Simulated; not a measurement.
# H2Sn2Ga2Ca2, a composed functional: a self-consistent calculation at fixed positions

Program: an electronic-structure code (development build), plane waves with its own PAW datasets. The cell is a known structure type with other elements put in, at an estimated volume, with no exact symmetry. It was generated, and needn't be a real material.

## Input

Lengths are in Å, energies in eV and positions fractional. Keys for the starting density, mixing and convergence are left out.

```yaml
crystal:
  lattice:
    - [6.60463074, 3.85932495, -0.01270478]
    - [-2.20409637, 3.86374663, 0.00857662]
    - [-0.01205427, 0.00425906, 4.9333546]
  atoms:
    - { symbol: H, position: [0.330315, 0.968521, 0.998228] }
    - { symbol: H, position: [0.843058, 0.556372, 0.984887] }
    - { symbol: Sn, position: [0.163632, 0.501867, 0.446179] }
    - { symbol: Sn, position: [0.666751, 0.988404, 0.481621] }
    - { symbol: Ga, position: [0.32789, 0.00307, 0.593881] }
    - { symbol: Ga, position: [0.845682, 0.494773, 0.627791] }
    - { symbol: Ca, position: [0.993156, 0.005626, 0.952507] }
    - { symbol: Ca, position: [0.488516, 0.494047, 0.961358] }
kpoints:
  mp_grid: { grid: [3, 4, 4], shift: [0.5, 0.0, 0.5] }
magnetization:
  spin_polarized: false
scf:
  occupations: { method: fermi_dirac }
  lower_state_search: "off"
hamiltonian:
  pseudopotentials: { kind: paw }
  xc:
    exchange: { pbe: { weight: 1.0, kappa: 0.606, mu: 0.2052 } }
    correlation: pbesol
basis:
  ecutwfc: 420
```

## Result

- Free energy: -23255.1010 eV per cell, -2906.8876 eV per atom (its zero depends on the PAW datasets)
- Energy extrapolated to zero smearing: -23255.0944 eV per cell
- Valence electrons: 76
- k-points at the start of the run: 24
- Spin: not polarised

Electrons near each atom are the smooth valence density's integral over a sphere (radii in Å: H 0.66, Sn 1.40, Ga 1.40, Ca 1.40). The spheres may overlap, only waves up to 11 Å⁻¹ are summed, and the values aren't ionic charges.

| Atom | Electrons |
|---|---|
| H 1 | 0.60 |
| H 2 | 0.64 |
| Sn 3 | 12.41 |
| Sn 4 | 12.36 |
| Ga 5 | 12.12 |
| Ga 6 | 12.22 |
| Ca 7 | 8.43 |
| Ca 8 | 8.39 |

Long-wave Fourier components of the smooth valence density, as its integral over the cell times exp(-iG·r), in electrons:

| h k l | d, Å | Re | Im |
|---|---|---|---|
| 1 0 0 | 7.649 | 1.46 | -0.86 |
| 0 0 1 | 4.933 | -22.1 | 13.4 |
| 0 1 0 | 4.448 | 0.05 | 0.28 |
| 1 0 -1 | 4.152 | 3.03 | 0.10 |
| 1 0 1 | 4.139 | -2.95 | 1.67 |
| 1 1 0 | 3.863 | -8.75 | -1.32 |
| 1 -1 0 | 3.828 | -7.70 | -0.75 |
| 2 0 0 | 3.825 | -6.55 | 3.77 |
| 0 1 1 | 3.310 | -1.22 | 0.27 |
| 0 1 -1 | 3.297 | -2.27 | -0.99 |
| 1 1 1 | 3.044 | 38.8 | -3.04 |
| 1 1 -1 | 3.039 | 12.6 | -0.86 |
| 1 -1 -1 | 3.032 | 12.1 | -1.41 |
| 2 0 -1 | 3.028 | 38.4 | 4.64 |

This state isn't known to be the ground state.
